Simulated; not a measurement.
# Cl8NbLi6, r2SCAN: a self-consistent calculation at fixed positions

Program: an electronic-structure code (development build), plane waves with its own PAW datasets. The cell is a slab in vacuum. It was generated, and needn't be a real material.

## Input

Lengths are in Å, energies in eV and positions fractional. Keys for the starting density, mixing and convergence are left out.

```yaml
crystal:
  lattice:
    - [7.676956, 0.0, 0.0]
    - [-3.955541, 6.363373, 0.0]
    - [0.0, 0.0, 15.625307]
  atoms:
    - { symbol: Cl, position: [0.349833, 0.623805, 0.135304] }
    - { symbol: Cl, position: [0.059328, 0.012959, 0.317672] }
    - { symbol: Nb, position: [0.007955, 0.918986, 0.035533] }
    - { symbol: Li, position: [0.168395, 0.310109, 0.221362] }
    - { symbol: Li, position: [0.240132, 0.861923, 0.237724] }
    - { symbol: Li, position: [0.579198, 0.999165, 0.071866] }
    - { symbol: Li, position: [0.569553, 0.471712, 0.060278] }
    - { symbol: Li, position: [0.752992, 0.815509, 0.248817] }
    - { symbol: Li, position: [0.053865, 0.48385, 0.040404] }
    - { symbol: Cl, position: [0.559533, 0.978872, 0.309551] }
    - { symbol: Cl, position: [0.86596, 0.130543, 0.142397] }
    - { symbol: Cl, position: [0.887054, 0.688824, 0.128675] }
    - { symbol: Cl, position: [0.495836, 0.500364, 0.311036] }
    - { symbol: Cl, position: [0.368603, 0.124634, 0.131208] }
    - { symbol: Cl, position: [0.059453, 0.554496, 0.302906] }
kpoints:
  mp_grid: { grid: [3, 3, 1], shift: [0.5, 0.5, 0.0] }
magnetization:
  spin_polarized: false
scf:
  occupations: { method: gaussian, width: 0.0695 }
  lower_state_search: "off"
hamiltonian:
  pseudopotentials: { kind: paw }
  xc: r2scan
basis:
  ecutwfc: 500
```

## Result

- Free energy: -14475.5480 eV per cell, -965.0365 eV per atom (its zero depends on the PAW datasets)
- Energy extrapolated to zero smearing: -14475.5292 eV per cell
- Valence electrons: 87
- k-points at the start of the run: 5
- Spin: not polarised

Electrons near each atom are the smooth valence density's integral over a sphere (radii in Å: Cl 1.28, Nb 1.40, Li 1.40). The spheres may overlap, only waves up to 11 Å⁻¹ are summed, and the values aren't ionic charges.

| Atom | Electrons |
|---|---|
| Cl 1 | 6.23 |
| Cl 2 | 6.21 |
| Nb 3 | 11.36 |
| Li 4 | 2.78 |
| Li 5 | 2.96 |
| Li 6 | 2.73 |
| Li 7 | 2.51 |
| Li 8 | 2.84 |
| Li 9 | 2.38 |
| Cl 10 | 6.09 |
| Cl 11 | 6.24 |
| Cl 12 | 6.47 |
| Cl 13 | 6.10 |
| Cl 14 | 6.23 |
| Cl 15 | 6.13 |

Long-wave Fourier components of the smooth valence density, as its integral over the cell times exp(-iG·r), in electrons:

| h k l | d, Å | Re | Im |
|---|---|---|---|
| 0 0 1 | 15.625 | 28.5 | -60.6 |
| 0 0 2 | 7.813 | -13.3 | -18.9 |
| 1 -1 0 | 6.627 | 10.1 | -1.96 |
| 1 0 0 | 6.520 | 10.8 | -4.55 |
| 0 1 0 | 6.363 | 10.9 | 10.3 |
| 1 -1 1 | 6.101 | 8.94 | -9.28 |
| 1 -1 -1 | 6.101 | 4.14 | -1.39 |
| 1 0 1 | 6.017 | 5.11 | -2.48 |
| 1 0 -1 | 6.017 | 14.0 | 3.26 |
| 0 1 1 | 5.893 | 12.6 | -0.17 |
| 0 1 -1 | 5.893 | 1.71 | 9.59 |
| 0 0 3 | 5.208 | 11.3 | -9.04 |
| 1 -1 2 | 5.054 | 2.73 | -9.77 |
| 1 -1 -2 | 5.054 | 6.44 | -5.48 |

This state isn't known to be the ground state.
